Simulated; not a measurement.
# NiZnP2Yb, PBE0: a self-consistent calculation at fixed positions

Program: an electronic-structure code (development build), plane waves with its own PAW datasets. The cell is a crystal's, with a point defect. It was generated, and needn't be a real material.

## Input

Lengths are in Å, energies in eV and positions fractional. Keys for the starting density, mixing and convergence are left out.

```yaml
crystal:
  lattice:
    - [1.940232, 3.351833, -0.024099]
    - [-1.979207, 3.374335, -0.037854]
    - [0.02299, -0.059783, 6.482164]
  atoms:
    - { symbol: Ni, position: [0.3054, 0.353657, 0.611784] }
    - { symbol: Zn, position: [0.727983, 0.660625, 0.346461] }
    - { symbol: P, position: [0.30381, 0.385615, 0.25888] }
    - { symbol: P, position: [0.676636, 0.668882, 0.752257] }
    - { symbol: Yb, position: [0.994125, 0.009475, 0.021365] }
kpoints:
  mp_grid: { grid: [3, 3, 2], shift: [0, 0, 0] }
magnetization:
  spin_polarized: false
scf:
  occupations: { method: cold, width: 0.0678 }
hamiltonian:
  pseudopotentials: { kind: paw }
  xc: pbe0
basis:
  ecutwfc: 420
```

## Result

The hybrid ran on the mesh above. Its free energy and density were then corrected to a 5×5×3 mesh, by adding the change that a PBE run showed between the two meshes.

- Free energy: -24463.3178 eV per cell, -4892.6636 eV per atom (its zero depends on the PAW datasets)
- Valence electrons: 64
- k-points at the start of the run: 10
- Spin: not polarised

Electrons near each atom are the smooth valence density's integral over a sphere (radii in Å: Ni 1.38, Zn 1.40, P 1.39, Yb 1.40). The spheres may overlap, only waves up to 11 Å⁻¹ are summed, and the values aren't ionic charges.

| Atom | Electrons |
|---|---|
| Ni 1 | 17.72 |
| Zn 2 | 11.75 |
| P 3 | 5.13 |
| P 4 | 4.57 |
| Yb 5 | 22.26 |

Long-wave Fourier components of the smooth valence density, as its integral over the cell times exp(-iG·r), in electrons:

| h k l | d, Å | Re | Im |
|---|---|---|---|
| 0 0 1 | 6.481 | 2.31 | -1.00 |
| 0 1 0 | 3.403 | 1.24 | -4.47 |
| 1 0 0 | 3.369 | 9.75 | -4.21 |
| 1 1 0 | 3.362 | 0.86 | 6.24 |
| 0 0 2 | 3.241 | 11.7 | -10.1 |
| 0 1 -1 | 3.032 | 15.4 | 6.70 |
| 1 1 -1 | 3.007 | 34.4 | -4.17 |
| 0 1 1 | 2.994 | 35.2 | 0.02 |
| 1 0 -1 | 2.994 | 8.57 | 10.2 |
| 1 0 1 | 2.986 | 32.4 | 1.32 |
| 1 1 1 | 2.963 | 16.7 | -8.08 |
| 0 1 -2 | 2.365 | 30.0 | -4.35 |
| 1 1 -2 | 2.355 | 1.07 | 5.48 |
| 1 0 -2 | 2.340 | 31.2 | -3.05 |

This state isn't known to be the ground state.
